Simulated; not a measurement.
# Nd2Rb2O4, a composed functional: a self-consistent calculation at fixed positions

Program: an electronic-structure code (development build), plane waves with its own PAW datasets. The cell is a slab in vacuum. It was generated, and needn't be a real material.

## Input

Lengths are in Å, energies in eV and positions fractional. Keys for the starting density, mixing and convergence are left out.

```yaml
crystal:
  lattice:
    - [6.659721, 0.0, 0.0]
    - [-0.950202, 3.391788, 0.0]
    - [0.0, 0.0, 22.44969303]
  atoms:
    - { symbol: Nd, position: [0.464884, 0.674668, 0.4191819], spin: 3.0 }
    - { symbol: Nd, position: [0.3775, 0.11968, 0.55198968], spin: 3.0 }
    - { symbol: Rb, position: [0.927649, 0.353719, 0.48947295] }
    - { symbol: Rb, position: [0.841269, 0.856789, 0.62137567] }
    - { symbol: O, position: [0.648505, 0.283713, 0.37862433] }
    - { symbol: O, position: [0.567651, 0.721116, 0.51904007] }
    - { symbol: O, position: [0.280144, 0.074042, 0.45570643] }
    - { symbol: O, position: [0.208563, 0.542741, 0.58830005] }
kpoints:
  mp_grid: { grid: [3, 5, 1], shift: [0.0, 0.0, 0.0] }
magnetization:
  spin_polarized: true
scf:
  occupations: { method: methfessel_paxton, width: 0.0991 }
hamiltonian:
  pseudopotentials: { kind: paw }
  xc: { exchange: r2scan, correlation: pbe }
efield:
  axis: 3
  dipole_correction: true
basis:
  ecutwfc: 500
```

## Result

- Free energy: -23526.4739 eV per cell, -2940.8092 eV per atom (its zero depends on the PAW datasets)
- Energy extrapolated to zero smearing: -23526.4732 eV per cell
- Valence electrons: 70
- k-points at the start of the run: 8
- Spin: collinear
- Total spin moment of the cell: about 6.0 μB

Electrons near each atom are the smooth valence density's integral over a sphere (radii in Å: Nd 1.40, Rb 1.40, O 0.95). The spheres may overlap, only waves up to 11 Å⁻¹ are summed, and the values aren't ionic charges. The spin moments are the program's own, from other spheres that don't overlap.

| Atom | Electrons | Spin moment, μB |
|---|---|---|
| Nd 1 | 11.65 | 2.77 |
| Nd 2 | 11.83 | 2.82 |
| Rb 3 | 7.52 | 0.00 |
| Rb 4 | 7.49 | 0.02 |
| O 5 | 5.60 | -0.17 |
| O 6 | 5.76 | -0.03 |
| O 7 | 5.75 | -0.07 |
| O 8 | 5.71 | -0.03 |

Long-wave Fourier components of the smooth valence density, as its integral over the cell times exp(-iG·r), in electrons:

| h k l | d, Å | Re | Im |
|---|---|---|---|
| 0 0 1 | 22.450 | -61.3 | 1.23 |
| 0 0 2 | 11.225 | 39.7 | -1.67 |
| 0 0 3 | 7.483 | -14.8 | 1.46 |
| 1 0 0 | 6.413 | -17.3 | -5.40 |
| 1 0 1 | 6.166 | 17.6 | 14.4 |
| 1 0 -1 | 6.166 | 13.5 | -1.19 |
| 0 0 4 | 5.612 | -3.67 | -1.29 |
| 1 0 2 | 5.568 | -14.5 | -20.0 |
| 1 0 -2 | 5.568 | -7.25 | 2.41 |
| 1 0 3 | 4.869 | 8.81 | 17.1 |
| 1 0 -3 | 4.869 | 0.45 | 0.54 |
| 0 0 5 | 4.490 | 11.4 | 1.50 |
| 1 0 4 | 4.223 | -1.66 | -5.36 |
| 1 0 -4 | 4.223 | 4.79 | -4.03 |

This state isn't known to be the ground state. An open f shell has many self-consistent states, and a run often ends in a higher one.
